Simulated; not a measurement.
# Co2TiGa, a composed functional: a self-consistent calculation at fixed positions

Program: an electronic-structure code (development build), plane waves with its own PAW datasets. The cell is a known structure type with other elements put in, at an estimated volume. It was generated, and needn't be a real material.

## Input

Lengths are in Å, energies in eV and positions fractional. Keys for the starting density, mixing and convergence are left out.

```yaml
crystal:
  lattice:
    - [0.0, 2.96676, 2.96676]
    - [2.96676, 0.0, 2.96676]
    - [2.96676, 2.96676, 0.0]
  atoms:
    - { symbol: Co, position: [0.25, 0.25, 0.25] }
    - { symbol: Co, position: [0.75, 0.75, 0.75] }
    - { symbol: Ti, position: [0.5, 0.5, 0.5] }
    - { symbol: Ga, position: [0.0, 0.0, 0.0] }
kpoints:
  mp_grid: { grid: [5, 5, 5], shift: [0.0, 0.0, 0.0] }
magnetization:
  spin_polarized: false
scf:
  occupations: { method: methfessel_paxton, width: 0.0363 }
  lower_state_search: "off"
hamiltonian:
  pseudopotentials: { kind: paw }
  xc: { exchange: r2scan, correlation: pbe }
basis:
  ecutwfc: 500
```

## Result

- Free energy: -16557.0501 eV per cell, -4139.2625 eV per atom (its zero depends on the PAW datasets)
- Energy extrapolated to zero smearing: -16557.0499 eV per cell
- Valence electrons: 59
- k-points at the start of the run: 10
- Spin: not polarised

Electrons near each atom are the smooth valence density's integral over a sphere (radii in Å: Co 1.39, Ti 1.40, Ga 1.40). The spheres may overlap, only waves up to 11 Å⁻¹ are summed, and the values aren't ionic charges.

| Atom | Electrons |
|---|---|
| Co 1 | 16.91 |
| Co 2 | 16.91 |
| Ti 3 | 11.13 |
| Ga 4 | 12.57 |

Long-wave Fourier components of the smooth valence density, as its integral over the cell times exp(-iG·r), in electrons:

| h k l | d, Å | Re | Im |
|---|---|---|---|
| 0 0 1 | 3.426 | 1.73 | 0.00 |
| 0 1 0 | 3.426 | 1.73 | 0.00 |
| 1 0 0 | 3.426 | 1.73 | 0.00 |
| 1 1 1 | 3.426 | 1.73 | 0.00 |
| 0 1 1 | 2.967 | -8.91 | 0.00 |
| 1 0 1 | 2.967 | -8.91 | 0.00 |
| 1 1 0 | 2.967 | -8.91 | 0.00 |
| 0 1 -1 | 2.098 | 32.1 | 0.00 |
| 1 0 -1 | 2.098 | 32.1 | 0.00 |
| 1 1 2 | 2.098 | 32.1 | 0.00 |
| 1 2 1 | 2.098 | 32.1 | 0.00 |
| 1 -1 0 | 2.098 | 32.1 | 0.00 |
| 2 1 1 | 2.098 | 32.1 | 0.00 |
| 0 1 2 | 1.789 | 2.24 | 0.00 |

This state isn't known to be the ground state.
